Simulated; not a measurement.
# BeF6K2La, r2SCAN: a self-consistent calculation at fixed positions

Program: an electronic-structure code (development build), plane waves with its own PAW datasets. The cell is a known structure type with other elements put in, then strained and with its atoms displaced. It was generated, and needn't be a real material.

## Input

Lengths are in Å, energies in eV and positions fractional. Keys for the starting density, mixing and convergence are left out.

```yaml
crystal:
  lattice:
    - [-0.171481, 3.919801, 4.291532]
    - [4.17877, -0.146017, 4.266067]
    - [4.214802, 3.930369, -0.182049]
  atoms:
    - { symbol: Be, position: [0.986571, 0.024746, 0.996838] }
    - { symbol: F, position: [0.809982, 0.172645, 0.232476] }
    - { symbol: F, position: [0.19696, 0.747232, 0.270923] }
    - { symbol: F, position: [0.206217, 0.799529, 0.758772] }
    - { symbol: F, position: [0.757809, 0.228156, 0.795871] }
    - { symbol: F, position: [0.180903, 0.275868, 0.776508] }
    - { symbol: F, position: [0.752182, 0.775479, 0.220403] }
    - { symbol: K, position: [0.303698, 0.25473, 0.186645] }
    - { symbol: K, position: [0.795877, 0.69621, 0.751471] }
    - { symbol: La, position: [0.503427, 0.511494, 0.521455] }
kpoints:
  mp_grid: { grid: [4, 4, 4], shift: [0.5, 0.5, 0.0] }
magnetization:
  spin_polarized: false
scf:
  occupations: { method: fermi_dirac, width: 0.0597 }
  lower_state_search: "off"
hamiltonian:
  pseudopotentials: { kind: paw }
  xc: r2scan
basis:
  ecutwfc: 500
```

## Result

- Free energy: -14314.0808 eV per cell, -1431.4081 eV per atom (its zero depends on the PAW datasets)
- Energy extrapolated to zero smearing: -14314.0495 eV per cell
- Valence electrons: 73
- k-points at the start of the run: 32
- Spin: not polarised

Electrons near each atom are the smooth valence density's integral over a sphere (radii in Å: Be 1.31, F 0.96, K 1.40, La 1.40). The spheres may overlap, only waves up to 11 Å⁻¹ are summed, and the values aren't ionic charges.

| Atom | Electrons |
|---|---|
| Be 1 | 2.65 |
| F 2 | 6.77 |
| F 3 | 6.76 |
| F 4 | 6.75 |
| F 5 | 6.83 |
| F 6 | 6.75 |
| F 7 | 6.75 |
| K 8 | 7.86 |
| K 9 | 7.89 |
| La 10 | 8.46 |

Long-wave Fourier components of the smooth valence density, as its integral over the cell times exp(-iG·r), in electrons:

| h k l | d, Å | Re | Im |
|---|---|---|---|
| 0 0 1 | 4.936 | 0.94 | 1.35 |
| 1 0 0 | 4.923 | 2.89 | 1.09 |
| 0 1 0 | 4.899 | -2.83 | 0.50 |
| 1 1 1 | 4.668 | -0.38 | 1.59 |
| 1 1 0 | 4.364 | 7.13 | 3.96 |
| 0 1 1 | 4.277 | 8.48 | -10.7 |
| 1 0 1 | 3.994 | 6.75 | 3.78 |
| 1 0 -1 | 3.132 | 3.67 | -1.79 |
| 0 1 -1 | 3.005 | 3.01 | -0.79 |
| 1 2 1 | 2.982 | 4.37 | 1.20 |
| 1 -1 0 | 2.970 | 4.39 | 0.21 |
| 2 1 1 | 2.891 | 4.06 | -7.78 |
| 1 1 2 | 2.871 | 3.09 | 2.62 |
| 1 1 -1 | 2.661 | -10.9 | 0.72 |

This state isn't known to be the ground state.
